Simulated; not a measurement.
# Ni4Sb4S4, a composed functional: a self-consistent calculation at fixed positions

Program: an electronic-structure code (development build), plane waves with its own PAW datasets. The cell is a known structure type with other elements put in, at an estimated volume. It was generated, and needn't be a real material.

## Input

Lengths are in Å, energies in eV and positions fractional. Keys for the starting density, mixing and convergence are left out.

```yaml
crystal:
  lattice:
    - [5.964531, 0.0, 0.0]
    - [0.0, 5.964531, 0.0]
    - [0.0, 0.0, 5.964531]
  atoms:
    - { symbol: Ni, position: [0.9871, 0.9871, 0.9871] }
    - { symbol: Ni, position: [0.5129, 0.0129, 0.4871] }
    - { symbol: Ni, position: [0.4871, 0.5129, 0.0129] }
    - { symbol: Ni, position: [0.0129, 0.4871, 0.5129] }
    - { symbol: Sb, position: [0.6278, 0.6278, 0.6278] }
    - { symbol: Sb, position: [0.8722, 0.3722, 0.1278] }
    - { symbol: Sb, position: [0.1278, 0.8722, 0.3722] }
    - { symbol: Sb, position: [0.3722, 0.1278, 0.8722] }
    - { symbol: S, position: [0.3784, 0.3784, 0.3784] }
    - { symbol: S, position: [0.1216, 0.6216, 0.8784] }
    - { symbol: S, position: [0.8784, 0.1216, 0.6216] }
    - { symbol: S, position: [0.6216, 0.8784, 0.1216] }
kpoints:
  mp_grid: { grid: [3, 3, 3], shift: [0.5, 0.5, 0.5] }
magnetization:
  spin_polarized: false
scf:
  occupations: { method: fermi_dirac }
  lower_state_search: "off"
hamiltonian:
  pseudopotentials: { kind: paw }
  xc: { exchange: pbe, correlation: pbe }
basis:
  ecutwfc: 420
```

## Result

- Free energy: -52908.9188 eV per cell, -4409.0766 eV per atom (its zero depends on the PAW datasets)
- Energy extrapolated to zero smearing: -52908.8107 eV per cell
- Valence electrons: 156
- k-points at the start of the run: 4
- Spin: not polarised

Electrons near each atom are the smooth valence density's integral over a sphere (radii in Å: Ni 1.38, Sb 1.40, S 1.32). The spheres may overlap, only waves up to 11 Å⁻¹ are summed, and the values aren't ionic charges.

| Atom | Electrons |
|---|---|
| Ni 1 | 17.88 |
| Ni 2 | 17.88 |
| Ni 3 | 17.88 |
| Ni 4 | 17.88 |
| Sb 5 | 13.14 |
| Sb 6 | 13.14 |
| Sb 7 | 13.14 |
| Sb 8 | 13.14 |
| S 9 | 5.35 |
| S 10 | 5.35 |
| S 11 | 5.35 |
| S 12 | 5.35 |

Long-wave Fourier components of the smooth valence density, as its integral over the cell times exp(-iG·r), in electrons:

| h k l | d, Å | Re | Im |
|---|---|---|---|
| 0 1 1 | 4.218 | 0.00 | -9.37 |
| 0 1 -1 | 4.218 | 0.00 | -9.37 |
| 1 0 1 | 4.218 | 0.00 | -9.37 |
| 1 0 -1 | 4.218 | 0.00 | 9.37 |
| 1 1 0 | 4.218 | 0.00 | -9.37 |
| 1 -1 0 | 4.218 | 0.00 | -9.37 |
| 1 1 1 | 3.444 | 39.4 | -10.4 |
| 1 1 -1 | 3.444 | 39.4 | 10.4 |
| 1 -1 1 | 3.444 | 39.4 | 10.4 |
| 1 -1 -1 | 3.444 | 39.4 | -10.4 |
| 0 0 2 | 2.982 | 52.9 | 0.00 |
| 0 2 0 | 2.982 | 52.9 | 0.00 |
| 2 0 0 | 2.982 | 52.9 | 0.00 |
| 0 1 2 | 2.667 | 0.00 | 24.2 |

This state isn't known to be the ground state.
